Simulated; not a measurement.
# PrH2, PBE: a self-consistent calculation at fixed positions

Program: an electronic-structure code (development build), plane waves with its own PAW datasets. The cell is strained, with displaced atoms. It was generated, and needn't be a real material.

## Input

Lengths are in Å, energies in eV and positions fractional. Keys for the starting density, mixing and convergence are left out.

```yaml
crystal:
  lattice:
    - [-0.011113, 2.802284, 2.781991]
    - [2.776261, 0.017874, 2.753004]
    - [2.758712, 2.755748, 0.035423]
  atoms:
    - { symbol: Pr, position: [0.992275, 0.9116, 0.002484] }
    - { symbol: H, position: [0.188136, 0.31645, 0.256243] }
    - { symbol: H, position: [0.829297, 0.738744, 0.727164] }
kpoints:
  mp_grid: { grid: [6, 6, 6], shift: [0.5, 0.0, 0.0] }
magnetization:
  spin_polarized: false
scf:
  occupations: { method: fermi_dirac }
  lower_state_search: "off"
hamiltonian:
  pseudopotentials: { kind: paw }
  xc: pbe
basis:
  ecutwfc: 420
```

## Result

- Free energy: -6966.5154 eV per cell, -2322.1718 eV per atom (its zero depends on the PAW datasets)
- Energy extrapolated to zero smearing: -6966.2929 eV per cell
- Valence electrons: 15
- k-points at the start of the run: 108
- Spin: not polarised

Electrons near each atom are the smooth valence density's integral over a sphere (radii in Å: Pr 1.40, H 0.66). The spheres may overlap, only waves up to 11 Å⁻¹ are summed, and the values aren't ionic charges.

| Atom | Electrons |
|---|---|
| Pr 1 | 10.48 |
| H 2 | 0.71 |
| H 3 | 0.70 |

Long-wave Fourier components of the smooth valence density, as the integral over the cell of the density times exp(-iG·r), in electrons:

| h k l | d, Å | Re | Im |
|---|---|---|---|
| 1 0 0 | 3.225 | 6.84 | 0.26 |
| 1 1 1 | 3.208 | 4.87 | 3.38 |
| 0 1 0 | 3.180 | 4.71 | 3.20 |
| 0 0 1 | 3.153 | 5.79 | -0.10 |
| 0 1 1 | 2.773 | 2.94 | 2.77 |
| 1 0 1 | 2.769 | 3.64 | 0.17 |
| 1 1 0 | 2.749 | 2.70 | 3.17 |
| 2 1 1 | 1.974 | 2.71 | 1.22 |
| 1 -1 0 | 1.970 | 2.80 | -1.05 |
| 1 2 1 | 1.955 | 1.84 | 1.75 |
| 1 0 -1 | 1.950 | 3.09 | 0.06 |
| 1 1 2 | 1.949 | 2.86 | 1.12 |
| 0 1 -1 | 1.929 | 2.75 | 0.98 |
| 2 0 1 | 1.684 | 0.70 | 0.13 |

This state isn't known to be the ground state. Spin polarisation was switched off, and a magnetic state may lie much lower.
